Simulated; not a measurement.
# DyPd3Se, r2SCAN: a self-consistent calculation at fixed positions

Program: an electronic-structure code (development build), plane waves with its own PAW datasets. The cell is a known structure type with other elements put in, at an estimated volume. It was generated, and needn't be a real material.

## Input

Lengths are in Å, energies in eV and positions fractional. Keys for the starting density, mixing and convergence are left out.

```yaml
crystal:
  lattice:
    - [4.482661, 0.0, 0.0]
    - [0.0, 4.482661, 0.0]
    - [0.0, 0.0, 4.482661]
  atoms:
    - { symbol: Dy, position: [0.0, 0.0, 0.0] }
    - { symbol: Pd, position: [0.0, 0.5, 0.5] }
    - { symbol: Pd, position: [0.5, 0.0, 0.5] }
    - { symbol: Pd, position: [0.5, 0.5, 0.0] }
    - { symbol: Se, position: [0.5, 0.5, 0.5] }
kpoints:
  mp_grid: { grid: [4, 4, 4], shift: [0.0, 0.0, 0.0] }
magnetization:
  spin_polarized: false
scf:
  occupations: { method: fermi_dirac }
  lower_state_search: standard
hamiltonian:
  pseudopotentials: { kind: paw }
  xc: r2scan
basis:
  ecutwfc: 500
```

## Result

- Free energy: -37050.5352 eV per cell, -7410.1070 eV per atom (its zero depends on the PAW datasets)
- Energy extrapolated to zero smearing: -37050.3590 eV per cell
- Valence electrons: 90
- k-points at the start of the run: 36 (the crystal's symmetry wasn't imposed)
- Spin: not polarised

Electrons near each atom are the smooth valence density's integral over a sphere (radii in Å: Dy 1.40, Pd 1.40, Se 1.40). The spheres may overlap, only waves up to 11 Å⁻¹ are summed, and the values aren't ionic charges.

| Atom | Electrons |
|---|---|
| Dy 1 | 17.70 |
| Pd 2 | 17.72 |
| Pd 3 | 17.72 |
| Pd 4 | 17.72 |
| Se 5 | 16.46 |

Long-wave Fourier components of the smooth valence density, as its integral over the cell times exp(-iG·r), in electrons:

| h k l | d, Å | Re | Im |
|---|---|---|---|
| 0 0 1 | 4.483 | -12.1 | 0.00 |
| 0 1 0 | 4.483 | -12.1 | 0.00 |
| 1 0 0 | 4.483 | -12.1 | 0.00 |
| 0 1 1 | 3.170 | 12.1 | 0.00 |
| 0 1 -1 | 3.170 | 12.1 | 0.00 |
| 1 0 1 | 3.170 | 12.1 | 0.00 |
| 1 0 -1 | 3.170 | 12.1 | 0.00 |
| 1 1 0 | 3.170 | 12.1 | 0.00 |
| 1 -1 0 | 3.170 | 12.1 | 0.00 |
| 1 1 1 | 2.588 | 32.2 | 0.00 |
| 1 1 -1 | 2.588 | 32.2 | 0.00 |
| 1 -1 1 | 2.588 | 32.2 | 0.00 |
| 1 -1 -1 | 2.588 | 32.2 | 0.00 |
| 0 0 2 | 2.241 | 44.7 | 0.00 |

This state isn't known to be the ground state.
